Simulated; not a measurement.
# F12Ni2Pd2, PBE: a self-consistent calculation at fixed positions

Program: an electronic-structure code (development build), plane waves with its own PAW datasets. The cell is a known structure type with other elements put in, at an estimated volume. It was generated, and needn't be a real material.

## Input

Lengths are in Å, energies in eV and positions fractional. Keys for the starting density, mixing and convergence are left out.

```yaml
crystal:
  lattice:
    - [3.93861558, 7.87723116, 3.93861558]
    - [3.93861558, 0.0, 3.93861558]
    - [-3.93861558, 0.0, 3.93861558]
  atoms:
    - { symbol: F, position: [0.0, 0.24491, 0.24491] }
    - { symbol: F, position: [0.5, 0.24491, 0.74491] }
    - { symbol: F, position: [0.0, 0.75509, 0.75509] }
    - { symbol: F, position: [0.5, 0.75509, 0.25509] }
    - { symbol: F, position: [0.0, 0.24491, 0.75509] }
    - { symbol: F, position: [0.5, 0.24491, 0.25509] }
    - { symbol: F, position: [0.0, 0.75509, 0.24491] }
    - { symbol: F, position: [0.5, 0.75509, 0.74491] }
    - { symbol: F, position: [0.24491, 0.75509, 0.0] }
    - { symbol: F, position: [0.74491, 0.75509, 0.5] }
    - { symbol: F, position: [0.25509, 0.24491, 0.5] }
    - { symbol: F, position: [0.75509, 0.24491, 0.0] }
    - { symbol: Ni, position: [0.0, 0.5, 0.5] }
    - { symbol: Ni, position: [0.5, 0.5, 0.0] }
    - { symbol: Pd, position: [0.0, 0.0, 0.0] }
    - { symbol: Pd, position: [0.5, 0.0, 0.5] }
kpoints:
  mp_grid: { grid: [3, 4, 3], shift: [0.0, 0.5, 0.5] }
magnetization:
  spin_polarized: true
  magnetic_field: -9.99
scf:
  occupations: { method: fermi_dirac }
hamiltonian:
  pseudopotentials: { kind: paw }
  xc: pbe
basis:
  ecutwfc: 420
```

## Result

- Free energy: -35314.1764 eV per cell, -2207.1360 eV per atom (its zero depends on the PAW datasets)
- Energy extrapolated to zero smearing: -35314.0422 eV per cell
- Valence electrons: 156
- k-points at the start of the run: 12
- Spin: collinear
- Total spin moment of the cell: about -4.0 μB

Electrons near each atom are the smooth valence density's integral over a sphere (radii in Å: F 0.96, Ni 1.38, Pd 1.40). The spheres may overlap, only waves up to 11 Å⁻¹ are summed, and the values aren't ionic charges. The spin moments are the program's own, from other spheres that don't overlap.

| Atom | Electrons | Spin moment, μB |
|---|---|---|
| F 1 | 6.70 | -0.04 |
| F 2 | 6.70 | -0.04 |
| F 3 | 6.70 | -0.04 |
| F 4 | 6.70 | -0.04 |
| F 5 | 6.70 | -0.04 |
| F 6 | 6.70 | -0.04 |
| F 7 | 6.70 | -0.04 |
| F 8 | 6.70 | -0.04 |
| F 9 | 6.70 | -0.04 |
| F 10 | 6.70 | -0.04 |
| F 11 | 6.70 | -0.04 |
| F 12 | 6.70 | -0.04 |
| Ni 13 | 17.38 | -1.61 |
| Ni 14 | 17.38 | -1.61 |
| Pd 15 | 17.90 | -0.07 |
| Pd 16 | 17.90 | -0.07 |

Long-wave Fourier components of the smooth valence density, as the integral over the cell of the density times exp(-iG·r), in electrons:

| h k l | d, Å | Re | Im |
|---|---|---|---|
| 0 1 0 | 4.548 | 0.22 | 0.00 |
| 1 0 1 | 4.548 | 0.22 | 0.00 |
| 1 0 -1 | 4.548 | 0.22 | 0.00 |
| 2 1 0 | 4.548 | 0.22 | 0.00 |
| 1 1 -1 | 3.939 | 80.3 | 0.00 |
| 1 1 1 | 3.939 | 80.3 | 0.00 |
| 2 0 0 | 3.939 | 80.3 | 0.00 |
| 1 -1 1 | 2.785 | 26.1 | 0.00 |
| 2 2 0 | 2.785 | 26.1 | 0.00 |
| 0 0 2 | 2.785 | 26.1 | 0.00 |
| 1 -1 -1 | 2.785 | 26.1 | 0.00 |
| 3 1 1 | 2.785 | 26.1 | 0.00 |
| 3 1 -1 | 2.785 | 26.1 | 0.00 |
| 0 1 -2 | 2.375 | -5.86 | 0.00 |

This state isn't known to be the ground state.
